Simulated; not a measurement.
# O2Se2La2Cu2, r2SCAN: a self-consistent calculation at fixed positions

Program: an electronic-structure code (development build), plane waves with its own PAW datasets. The cell is a known structure type with other elements put in, then strained and with its atoms displaced. It was generated, and needn't be a real material.

## Input

Lengths are in Å, energies in eV and positions fractional. Keys for the starting density, mixing and convergence are left out.

```yaml
crystal:
  lattice:
    - [3.947038, -0.002703, -0.001224]
    - [-0.002703, 3.955262, -0.002326]
    - [-0.002609, -0.004957, 8.455653]
  atoms:
    - { symbol: O, position: [0.27621, 0.761508, 0.995957] }
    - { symbol: O, position: [0.74996, 0.264823, 0.004092] }
    - { symbol: Se, position: [0.232587, 0.235892, 0.655033] }
    - { symbol: Se, position: [0.774454, 0.772256, 0.339379] }
    - { symbol: La, position: [0.211337, 0.236486, 0.158275] }
    - { symbol: La, position: [0.744688, 0.781556, 0.841774] }
    - { symbol: Cu, position: [0.200885, 0.759447, 0.494496] }
    - { symbol: Cu, position: [0.767401, 0.258272, 0.499812] }
kpoints:
  mp_grid: { grid: [5, 5, 2], shift: [0.5, 0.0, 0.5] }
magnetization:
  spin_polarized: true
scf:
  occupations: { method: fermi_dirac }
hamiltonian:
  pseudopotentials: { kind: paw }
  xc: r2scan
basis:
  ecutwfc: 500
```

## Result

- Free energy: -37896.4524 eV per cell, -4737.0566 eV per atom (its zero depends on the PAW datasets)
- Energy extrapolated to zero smearing: -37896.4524 eV per cell
- Valence electrons: 104
- k-points at the start of the run: 25
- Spin: collinear, with every site's spin moment under 0.01 μB

Electrons near each atom are the smooth valence density's integral over a sphere (radii in Å: O 0.95, Se 1.40, La 1.40, Cu 1.40). The spheres may overlap, only waves up to 11 Å⁻¹ are summed, and the values aren't ionic charges.

| Atom | Electrons |
|---|---|
| O 1 | 5.74 |
| O 2 | 5.74 |
| Se 3 | 15.44 |
| Se 4 | 15.54 |
| La 5 | 8.31 |
| La 6 | 8.30 |
| Cu 7 | 19.08 |
| Cu 8 | 18.97 |

Long-wave Fourier components of the smooth valence density, as its integral over the cell times exp(-iG·r), in electrons:

| h k l | d, Å | Re | Im |
|---|---|---|---|
| 0 0 1 | 8.456 | -31.0 | -0.95 |
| 0 0 2 | 4.228 | 28.0 | 0.81 |
| 0 1 0 | 3.955 | 4.58 | -0.17 |
| 1 0 0 | 3.947 | 10.4 | 0.83 |
| 0 1 -1 | 3.584 | -12.7 | 0.43 |
| 0 1 1 | 3.581 | 10.8 | 0.32 |
| 1 0 -1 | 3.577 | -19.7 | 1.75 |
| 1 0 1 | 3.576 | 2.78 | -2.00 |
| 0 1 -2 | 2.890 | 26.2 | -1.61 |
| 0 1 2 | 2.887 | -29.0 | 0.28 |
| 1 0 -2 | 2.886 | 28.4 | 0.27 |
| 1 0 2 | 2.884 | -20.9 | -0.28 |
| 0 0 3 | 2.818 | -6.00 | -0.43 |
| 1 -1 0 | 2.796 | -8.16 | -2.85 |

This state isn't known to be the ground state.
